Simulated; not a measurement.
# HgSnAg2In4, a composed functional: a self-consistent calculation at fixed positions

Program: an electronic-structure code (development build), plane waves with its own PAW datasets. The cell is a known structure type with other elements put in, at an estimated volume. It was generated, and needn't be a real material.

## Input

Lengths are in Å, energies in eV and positions fractional. Keys for the starting density, mixing and convergence are left out.

```yaml
crystal:
  lattice:
    - [-3.617267, 4.119736, 3.478707]
    - [3.617267, -4.119736, 3.478707]
    - [3.617267, 4.119736, -3.478707]
  atoms:
    - { symbol: Hg, position: [0.0, 0.0, 0.0] }
    - { symbol: Sn, position: [0.5, 0.0, 0.5] }
    - { symbol: Ag, position: [0.2041, 0.5, 0.7041] }
    - { symbol: Ag, position: [0.7959, 0.5, 0.2959] }
    - { symbol: In, position: [0.5335, 0.3959, 0.5262] }
    - { symbol: In, position: [0.8697, 0.0073, 0.4738] }
    - { symbol: In, position: [0.4665, 0.9927, 0.8624] }
    - { symbol: In, position: [0.1303, 0.6041, 0.1376] }
kpoints:
  mp_grid: { grid: [2, 2, 2], shift: [0, 0, 0] }
magnetization:
  spin_polarized: false
scf:
  occupations: { method: fermi_dirac }
hamiltonian:
  pseudopotentials: { kind: paw }
  xc: { preset: r2scan0, exx: 0.328 }
basis:
  ecutwfc: 500
```

## Result

The hybrid ran on the mesh above. Its free energy and density were then corrected to a 4×4×4 mesh, by adding the change that an r2SCAN run showed between the two meshes.

- Free energy: -57509.5211 eV per cell, -7188.6901 eV per atom (its zero depends on the PAW datasets)
- Valence electrons: 124
- k-points at the start of the run: 5
- Spin: not polarised

Electrons near each atom are the smooth valence density's integral over a sphere (radii in Å: Hg 1.40, Sn 1.40, Ag 1.40, In 1.40). The spheres may overlap, only waves up to 11 Å⁻¹ are summed, and the values aren't ionic charges.

| Atom | Electrons |
|---|---|
| Hg 1 | 18.52 |
| Sn 2 | 12.95 |
| Ag 3 | 18.24 |
| Ag 4 | 18.24 |
| In 5 | 11.60 |
| In 6 | 11.60 |
| In 7 | 11.60 |
| In 8 | 11.60 |

Long-wave Fourier components of the smooth valence density, as its integral over the cell times exp(-iG·r), in electrons:

| h k l | d, Å | Re | Im |
|---|---|---|---|
| 0 0 1 | 5.436 | -11.1 | 0.00 |
| 1 -1 0 | 5.436 | -11.1 | 0.00 |
| 0 1 -1 | 5.316 | 8.61 | 0.00 |
| 1 0 0 | 5.316 | 8.61 | 0.00 |
| 0 1 0 | 5.015 | -0.30 | 0.00 |
| 1 0 -1 | 5.015 | -0.30 | 0.00 |
| 1 -1 1 | 4.120 | -19.2 | 0.00 |
| 1 -1 -1 | 3.617 | 25.6 | 0.00 |
| 1 1 -1 | 3.479 | 23.3 | 0.00 |
| 0 1 -2 | 3.183 | 42.2 | -24.3 |
| 1 0 1 | 3.183 | 42.2 | -24.3 |
| 1 -2 1 | 3.183 | 42.2 | -24.3 |
| 2 -1 0 | 3.183 | 42.2 | 24.3 |
| 0 1 1 | 2.991 | 14.8 | 16.1 |

This state isn't known to be the ground state.
